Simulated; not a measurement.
# W, r2SCAN: a self-consistent calculation at fixed positions

Program: an electronic-structure code (development build), plane waves with its own PAW datasets. The cell is a known structure type with other elements put in, at an estimated volume. It was generated, and needn't be a real material.

## Input

Lengths are in Å, energies in eV and positions fractional. Keys for the starting density, mixing and convergence are left out.

```yaml
crystal:
  lattice:
    - [-1.728793, 1.728793, 1.4262]
    - [1.728793, -1.728793, 1.4262]
    - [1.728793, 1.728793, -1.4262]
  atoms:
    - { symbol: W, position: [0.0, 0.0, 0.0] }
kpoints:
  mp_grid: { grid: [8, 8, 7], shift: [0.5, 0.5, 0.5] }
magnetization:
  spin_polarized: false
scf:
  occupations: { method: fermi_dirac }
  lower_state_search: "off"
hamiltonian:
  pseudopotentials: { kind: paw }
  xc: r2scan
basis:
  ecutwfc: 500
```

## Result

- Free energy: -10396.9038 eV per cell, -10396.9038 eV per atom (its zero depends on the PAW datasets)
- Energy extrapolated to zero smearing: -10396.8929 eV per cell
- Valence electrons: 14
- k-points at the start of the run: 128
- Spin: not polarised

Electrons near each atom are the smooth valence density's integral over a sphere (radii in Å: W 1.40). The spheres may overlap, only waves up to 11 Å⁻¹ are summed, and the values aren't ionic charges.

| Atom | Electrons |
|---|---|
| W 1 | 12.50 |

Long-wave Fourier components of the smooth valence density, as its integral over the cell times exp(-iG·r), in electrons:

| h k l | d, Å | Re | Im |
|---|---|---|---|
| 0 0 1 | 2.445 | 5.55 | 0.00 |
| 1 -1 0 | 2.445 | 5.56 | 0.00 |
| 0 1 0 | 2.200 | 4.60 | 0.00 |
| 0 1 -1 | 2.200 | 4.60 | 0.00 |
| 1 0 0 | 2.200 | 4.60 | 0.00 |
| 1 0 -1 | 2.200 | 4.60 | 0.00 |
| 1 -1 1 | 1.729 | 2.77 | 0.00 |
| 1 -1 -1 | 1.729 | 2.77 | 0.00 |
| 1 1 -1 | 1.426 | 1.52 | 0.00 |
| 0 1 1 | 1.359 | 1.30 | 0.00 |
| 0 1 -2 | 1.359 | 1.30 | 0.00 |
| 1 0 1 | 1.359 | 1.30 | 0.00 |
| 1 0 -2 | 1.359 | 1.30 | 0.00 |
| 1 -2 0 | 1.359 | 1.30 | 0.00 |

This state isn't known to be the ground state.
